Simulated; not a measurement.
# Ge2Lu2Rh2, a composed functional: a self-consistent calculation at fixed positions

Program: an electronic-structure code (development build), plane waves with its own PAW datasets. The cell is a known structure type with other elements put in, then strained and with its atoms displaced. It was generated, and needn't be a real material.

## Input

Lengths are in Å, energies in eV and positions fractional. Keys for the starting density, mixing and convergence are left out.

```yaml
crystal:
  lattice:
    - [4.293263, -0.029756, -0.000973]
    - [-2.172401, 3.731938, 0.024508]
    - [-0.00158, 0.045077, 6.906245]
  atoms:
    - { symbol: Ge, position: [0.339171, 0.669347, 0.284964] }
    - { symbol: Ge, position: [0.699408, 0.299936, 0.800587] }
    - { symbol: Lu, position: [0.007048, 0.021081, 0.013821] }
    - { symbol: Lu, position: [0.951309, 0.967969, 0.512322] }
    - { symbol: Rh, position: [0.296891, 0.708449, 0.705265] }
    - { symbol: Rh, position: [0.71, 0.369752, 0.18147] }
kpoints:
  mp_grid: { grid: [3, 3, 2], shift: [0, 0, 0] }
magnetization:
  spin_polarized: false
scf:
  occupations: { method: fermi_dirac, width: 0.0576 }
hamiltonian:
  pseudopotentials: { kind: paw }
  xc:
    exchange: pbe
    correlation: pbe
    exx: { coeff: 0.492, omega: 0.325 }
basis:
  ecutwfc: 420
```

## Result

The hybrid ran on the mesh above. Its free energy and density were then corrected to a 5×5×3 mesh, by adding the change that a PBE run showed between the two meshes.

- Free energy: -50876.3525 eV per cell, -8479.3921 eV per atom (its zero depends on the PAW datasets)
- Valence electrons: 112
- k-points at the start of the run: 10
- Spin: not polarised

Electrons near each atom are the smooth valence density's integral over a sphere (radii in Å: Ge 1.40, Lu 1.40, Rh 1.40). The spheres may overlap, only waves up to 11 Å⁻¹ are summed, and the values aren't ionic charges.

| Atom | Electrons |
|---|---|
| Ge 1 | 13.15 |
| Ge 2 | 13.39 |
| Lu 3 | 23.04 |
| Lu 4 | 22.92 |
| Rh 5 | 16.64 |
| Rh 6 | 16.63 |

Long-wave Fourier components of the smooth valence density, as the integral over the cell of the density times exp(-iG·r), in electrons:

| h k l | d, Å | Re | Im |
|---|---|---|---|
| 0 0 1 | 6.906 | 3.39 | 0.23 |
| 1 -1 0 | 3.740 | 6.68 | 2.78 |
| 0 1 0 | 3.717 | 17.4 | 3.47 |
| 1 0 0 | 3.695 | 21.5 | 6.20 |
| 0 0 2 | 3.453 | 0.71 | -11.0 |
| 1 -1 -1 | 3.298 | -0.93 | -2.90 |
| 0 1 1 | 3.291 | -3.30 | -11.6 |
| 1 -1 1 | 3.279 | -1.65 | -16.9 |
| 1 0 1 | 3.267 | 3.55 | 7.85 |
| 0 1 -1 | 3.255 | -1.17 | -23.5 |
| 1 0 -1 | 3.250 | -2.01 | 5.01 |
| 0 1 2 | 2.546 | 43.6 | -4.74 |
| 1 -1 -2 | 2.546 | 52.7 | 4.13 |
| 1 0 2 | 2.531 | 40.5 | 0.12 |

This state isn't known to be the ground state.
